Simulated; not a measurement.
# CCl2H, r2SCAN: a self-consistent calculation at fixed positions

Program: an electronic-structure code (development build), plane waves with its own PAW datasets. The system is an isolated atom, molecule or cluster in a periodic box.

## Input

Lengths are in Å, energies in eV and positions fractional. Keys for the starting density, mixing and convergence are left out.

```yaml
crystal:
  lattice:
    - [10.643182, 0.0, 0.0]
    - [0.0, 11.284281, 0.0]
    - [0.0, 0.0, 11.613285]
  atoms:
    - { symbol: C, position: [0.496059992, 0.519347673, 0.529055437], spin: 1.0 }
    - { symbol: Cl, position: [0.58807915, 0.407199703, 0.592137535] }
    - { symbol: H, position: [0.552336108, 0.592800297, 0.506283849] }
    - { symbol: Cl, position: [0.41192085, 0.463902778, 0.407862465] }
kpoints:
  mp_grid: { grid: [1, 1, 1], shift: [0.0, 0.0, 0.0] }
magnetization:
  spin_polarized: true
scf:
  occupations: { method: fermi_dirac, width: 0.0408 }
hamiltonian:
  pseudopotentials: { kind: paw }
  xc: r2scan
basis:
  ecutwfc: 500
```

## Result

- Free energy: -2433.8626 eV per cell, -608.4656 eV per atom (its zero depends on the PAW datasets)
- Energy extrapolated to zero smearing: -2433.8626 eV per cell
- Valence electrons: 19
- k-points at the start of the run: 1
- Spin: collinear
- Total spin moment of the cell: about 1.0 μB

Electrons near each atom are the smooth valence density's integral over a sphere (radii in Å: C 1.06, Cl 1.28, H 0.66). The spheres may overlap, only waves up to 11 Å⁻¹ are summed, and the values aren't ionic charges. The spin moments are the program's own, from other spheres that don't overlap.

| Atom | Electrons | Spin moment, μB |
|---|---|---|
| C 1 | 4.02 | 0.16 |
| Cl 2 | 6.34 | 0.05 |
| H 3 | 0.91 | 0.01 |
| Cl 4 | 6.31 | 0.05 |

Long-wave Fourier components of the smooth valence density, as its integral over the cell times exp(-iG·r), in electrons:

| h k l | d, Å | Re | Im |
|---|---|---|---|
| 0 0 1 | 11.613 | -15.9 | 0.73 |
| 0 1 0 | 11.284 | -16.6 | -4.25 |
| 1 0 0 | 10.643 | -15.9 | 0.16 |
| 0 1 1 | 8.093 | 15.0 | 3.03 |
| 0 1 -1 | 8.093 | 12.9 | 3.47 |
| 1 0 1 | 7.846 | 9.77 | -0.84 |
| 1 0 -1 | 7.846 | 17.0 | 0.55 |
| 1 1 0 | 7.743 | 14.9 | 3.62 |
| 1 -1 0 | 7.743 | 13.0 | -2.97 |
| 1 1 1 | 6.442 | -10.2 | -1.18 |
| 1 1 -1 | 6.442 | -14.8 | -4.30 |
| 1 -1 1 | 6.442 | -7.12 | 1.22 |
| 1 -1 -1 | 6.442 | -15.0 | 3.27 |
| 0 0 2 | 5.807 | 8.61 | -1.25 |

This state isn't known to be the ground state.
